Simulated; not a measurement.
# Al3La3Rh3, r2SCAN: a self-consistent calculation at fixed positions

Program: an electronic-structure code (development build), plane waves with its own PAW datasets. The cell is a known structure type with other elements put in, then strained and with its atoms displaced. It was generated, and needn't be a real material.

## Input

Lengths are in Å, energies in eV and positions fractional. Keys for the starting density, mixing and convergence are left out.

```yaml
crystal:
  lattice:
    - [3.566758, 6.157658, -0.026873]
    - [-3.616188, 6.186197, -0.011077]
    - [-0.009065, -0.012574, 4.092145]
  atoms:
    - { symbol: Al, position: [0.227448, 0.774067, 0.063624] }
    - { symbol: Al, position: [0.745025, 0.009368, 0.913363] }
    - { symbol: Al, position: [0.007401, 0.279738, 0.001997] }
    - { symbol: La, position: [0.60409, 0.392084, 0.458462] }
    - { symbol: La, position: [0.445411, 0.022279, 0.465546] }
    - { symbol: La, position: [0.006443, 0.585104, 0.451113] }
    - { symbol: Rh, position: [0.052426, 0.948277, 0.60562] }
    - { symbol: Rh, position: [0.320963, 0.329799, 0.0085] }
    - { symbol: Rh, position: [0.675451, 0.662767, 0.974612] }
kpoints:
  mp_grid: { grid: [3, 3, 5], shift: [0.0, 0.0, 0.5] }
magnetization:
  spin_polarized: false
scf:
  occupations: { method: fermi_dirac }
  lower_state_search: "off"
hamiltonian:
  pseudopotentials: { kind: paw }
  xc: r2scan
basis:
  ecutwfc: 500
```

## Result

- Free energy: -39666.0010 eV per cell, -4407.3334 eV per atom (its zero depends on the PAW datasets)
- Energy extrapolated to zero smearing: -39665.9067 eV per cell
- Valence electrons: 93
- k-points at the start of the run: 23
- Spin: not polarised

Electrons near each atom are the smooth valence density's integral over a sphere (radii in Å: Al 1.40, La 1.40, Rh 1.40). The spheres may overlap, only waves up to 11 Å⁻¹ are summed, and the values aren't ionic charges.

| Atom | Electrons |
|---|---|
| Al 1 | 2.37 |
| Al 2 | 2.34 |
| Al 3 | 2.26 |
| La 4 | 8.33 |
| La 5 | 8.45 |
| La 6 | 8.47 |
| Rh 7 | 16.53 |
| Rh 8 | 16.60 |
| Rh 9 | 16.40 |

Long-wave Fourier components of the smooth valence density, as its integral over the cell times exp(-iG·r), in electrons:

| h k l | d, Å | Re | Im |
|---|---|---|---|
| 0 1 0 | 6.230 | -4.28 | 2.25 |
| 1 0 0 | 6.187 | -2.88 | -3.19 |
| 1 1 0 | 6.172 | -6.93 | 2.47 |
| 0 0 1 | 4.092 | 1.64 | 4.97 |
| 1 -1 0 | 3.591 | 25.0 | -16.3 |
| 1 2 0 | 3.583 | 28.6 | -0.73 |
| 2 1 0 | 3.558 | 30.7 | 4.05 |
| 1 0 -1 | 3.424 | -14.5 | -5.20 |
| 0 1 1 | 3.421 | -21.6 | 5.69 |
| 1 1 -1 | 3.420 | -20.4 | -9.66 |
| 0 1 -1 | 3.419 | -12.8 | -10.3 |
| 1 0 1 | 3.402 | -15.1 | 8.47 |
| 1 1 1 | 3.401 | -15.8 | 5.38 |
| 0 2 0 | 3.115 | 4.32 | 5.78 |

This state isn't known to be the ground state.
